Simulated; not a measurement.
# Dy3Sb3MnBi2Te4, a composed functional: a self-consistent calculation at fixed positions

Program: an electronic-structure code (development build), plane waves with its own PAW datasets. The cell is a stack of two films. It was generated, and needn't be a real material.

## Input

Lengths are in Å, energies in eV and positions fractional. Keys for the starting density, mixing and convergence are left out.

```yaml
crystal:
  lattice:
    - [4.332827, 0.055246, -0.036125]
    - [2.214257, 3.563187, -0.166784]
    - [-0.203748, -0.968573, 23.854217]
  atoms:
    - { symbol: Dy, position: [0.749064, 0.588044, 0.109957] }
    - { symbol: Dy, position: [0.115741, 0.890612, 0.256024] }
    - { symbol: Dy, position: [0.428197, 0.238163, 0.400019] }
    - { symbol: Sb, position: [0.1083, 0.892282, 0.037007] }
    - { symbol: Sb, position: [0.450961, 0.213054, 0.181789] }
    - { symbol: Sb, position: [0.763349, 0.567397, 0.326362] }
    - { symbol: Mn, position: [0.271679, 0.445853, 0.550442] }
    - { symbol: Bi, position: [0.613394, 0.764182, 0.700478] }
    - { symbol: Bi, position: [0.619626, 0.766254, 0.951561] }
    - { symbol: Te, position: [0.275173, 0.447611, 0.771191] }
    - { symbol: Te, position: [0.93841, 0.110197, 0.885558] }
    - { symbol: Te, position: [0.619868, 0.779787, 0.483926] }
    - { symbol: Te, position: [0.943584, 0.114206, 0.615537] }
kpoints:
  mp_grid: { grid: [5, 5, 1], shift: [0.0, 0.5, 0.0] }
magnetization:
  spin_polarized: false
scf:
  occupations: { method: fermi_dirac }
  lower_state_search: standard
hamiltonian:
  pseudopotentials: { kind: paw }
  xc: { exchange: r2scan, correlation: pbesol }
basis:
  ecutwfc: 500
```

## Result

- Free energy: -108180.5254 eV per cell, -8321.5789 eV per atom (its zero depends on the PAW datasets)
- Energy extrapolated to zero smearing: -108180.0172 eV per cell
- Valence electrons: 214
- k-points at the start of the run: 13
- Spin: not polarised

Electrons near each atom are the smooth valence density's integral over a sphere (radii in Å: Dy 1.40, Sb 1.40, Mn 1.40, Bi 1.40, Te 1.40). The spheres may overlap, only waves up to 11 Å⁻¹ are summed, and the values aren't ionic charges.

| Atom | Electrons |
|---|---|
| Dy 1 | 17.93 |
| Dy 2 | 17.90 |
| Dy 3 | 17.91 |
| Sb 4 | 13.32 |
| Sb 5 | 13.48 |
| Sb 6 | 13.50 |
| Mn 7 | 14.07 |
| Bi 8 | 12.76 |
| Bi 9 | 12.86 |
| Te 10 | 14.14 |
| Te 11 | 14.22 |
| Te 12 | 14.29 |
| Te 13 | 14.19 |

Long-wave Fourier components of the smooth valence density, as its integral over the cell times exp(-iG·r), in electrons:

| h k l | d, Å | Re | Im |
|---|---|---|---|
| 0 0 1 | 23.790 | -5.88 | -15.9 |
| 0 0 2 | 11.895 | 1.51 | -6.44 |
| 0 0 3 | 7.930 | 1.20 | 2.07 |
| 0 0 4 | 5.948 | -1.40 | 0.55 |
| 0 0 5 | 4.758 | -9.51 | 9.88 |
| 0 0 6 | 3.965 | -23.2 | -2.81 |
| 1 1 0 | 3.733 | -6.86 | -5.09 |
| 1 1 -1 | 3.720 | 19.3 | -23.1 |
| 1 1 1 | 3.656 | 13.0 | -12.7 |
| 1 0 0 | 3.650 | -8.23 | 5.07 |
| 1 0 1 | 3.624 | 20.8 | 17.0 |
| 1 1 -2 | 3.621 | -3.55 | -2.71 |
| 1 0 -1 | 3.592 | 15.1 | 3.75 |
| 0 1 -1 | 3.530 | 5.21 | 16.7 |

This state isn't known to be the ground state.
